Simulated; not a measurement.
# Zn2Mo4Se8, r2SCAN: a self-consistent calculation at fixed positions

Program: an electronic-structure code (development build), plane waves with its own PAW datasets. The cell is a known structure type with other elements put in, at an estimated volume. It was generated, and needn't be a real material.

## Input

Lengths are in Å, energies in eV and positions fractional. Keys for the starting density, mixing and convergence are left out.

```yaml
crystal:
  lattice:
    - [0.0, 5.290717, 5.290717]
    - [5.290717, 0.0, 5.290717]
    - [5.290717, 5.290717, 0.0]
  atoms:
    - { symbol: Zn, position: [0.0, 0.0, 0.0] }
    - { symbol: Zn, position: [0.25, 0.25, 0.25] }
    - { symbol: Mo, position: [0.625, 0.625, 0.625] }
    - { symbol: Mo, position: [0.125, 0.625, 0.625] }
    - { symbol: Mo, position: [0.625, 0.625, 0.125] }
    - { symbol: Mo, position: [0.625, 0.125, 0.625] }
    - { symbol: Se, position: [0.3849, 0.3849, 0.3849] }
    - { symbol: Se, position: [0.4047, 0.8651, 0.8651] }
    - { symbol: Se, position: [0.3849, 0.3849, 0.8453] }
    - { symbol: Se, position: [0.8651, 0.4047, 0.8651] }
    - { symbol: Se, position: [0.8453, 0.3849, 0.3849] }
    - { symbol: Se, position: [0.8651, 0.8651, 0.8651] }
    - { symbol: Se, position: [0.3849, 0.8453, 0.3849] }
    - { symbol: Se, position: [0.8651, 0.8651, 0.4047] }
kpoints:
  mp_grid: { grid: [3, 3, 3], shift: [0.0, 0.0, 0.0] }
magnetization:
  spin_polarized: false
scf:
  occupations: { method: gaussian, width: 0.2192 }
  lower_state_search: "off"
hamiltonian:
  pseudopotentials: { kind: paw }
  xc: r2scan
basis:
  ecutwfc: 500
```

## Result

- Free energy: -70350.7428 eV per cell, -5025.0531 eV per atom (its zero depends on the PAW datasets)
- Energy extrapolated to zero smearing: -70350.5919 eV per cell
- Valence electrons: 208
- k-points at the start of the run: 4
- Spin: not polarised

Electrons near each atom are the smooth valence density's integral over a sphere (radii in Å: Zn 1.40, Mo 1.40, Se 1.40). The spheres may overlap, only waves up to 11 Å⁻¹ are summed, and the values aren't ionic charges.

| Atom | Electrons |
|---|---|
| Zn 1 | 11.25 |
| Zn 2 | 11.25 |
| Mo 3 | 12.67 |
| Mo 4 | 12.67 |
| Mo 5 | 12.67 |
| Mo 6 | 12.67 |
| Se 7 | 15.29 |
| Se 8 | 15.29 |
| Se 9 | 15.29 |
| Se 10 | 15.29 |
| Se 11 | 15.29 |
| Se 12 | 15.29 |
| Se 13 | 15.29 |
| Se 14 | 15.29 |

Long-wave Fourier components of the smooth valence density, as its integral over the cell times exp(-iG·r), in electrons:

| h k l | d, Å | Re | Im |
|---|---|---|---|
| 0 1 0 | 6.109 | -13.6 | 13.6 |
| 1 0 0 | 6.109 | -13.6 | 13.6 |
| 1 1 1 | 6.109 | -13.6 | -13.6 |
| 0 0 1 | 6.109 | -13.6 | 13.6 |
| 1 -1 0 | 3.741 | 20.1 | 0.00 |
| 1 2 1 | 3.741 | 20.1 | 0.00 |
| 2 1 1 | 3.741 | 20.1 | 0.00 |
| 0 1 -1 | 3.741 | 20.1 | 0.00 |
| 1 0 -1 | 3.741 | 20.1 | 0.00 |
| 1 1 2 | 3.741 | 20.1 | 0.00 |
| 0 2 1 | 3.190 | 18.2 | 18.2 |
| 2 0 1 | 3.190 | 18.2 | 18.2 |
| 1 -1 1 | 3.190 | 18.2 | -18.2 |
| 1 -1 -1 | 3.190 | 18.2 | 18.2 |

This state isn't known to be the ground state.
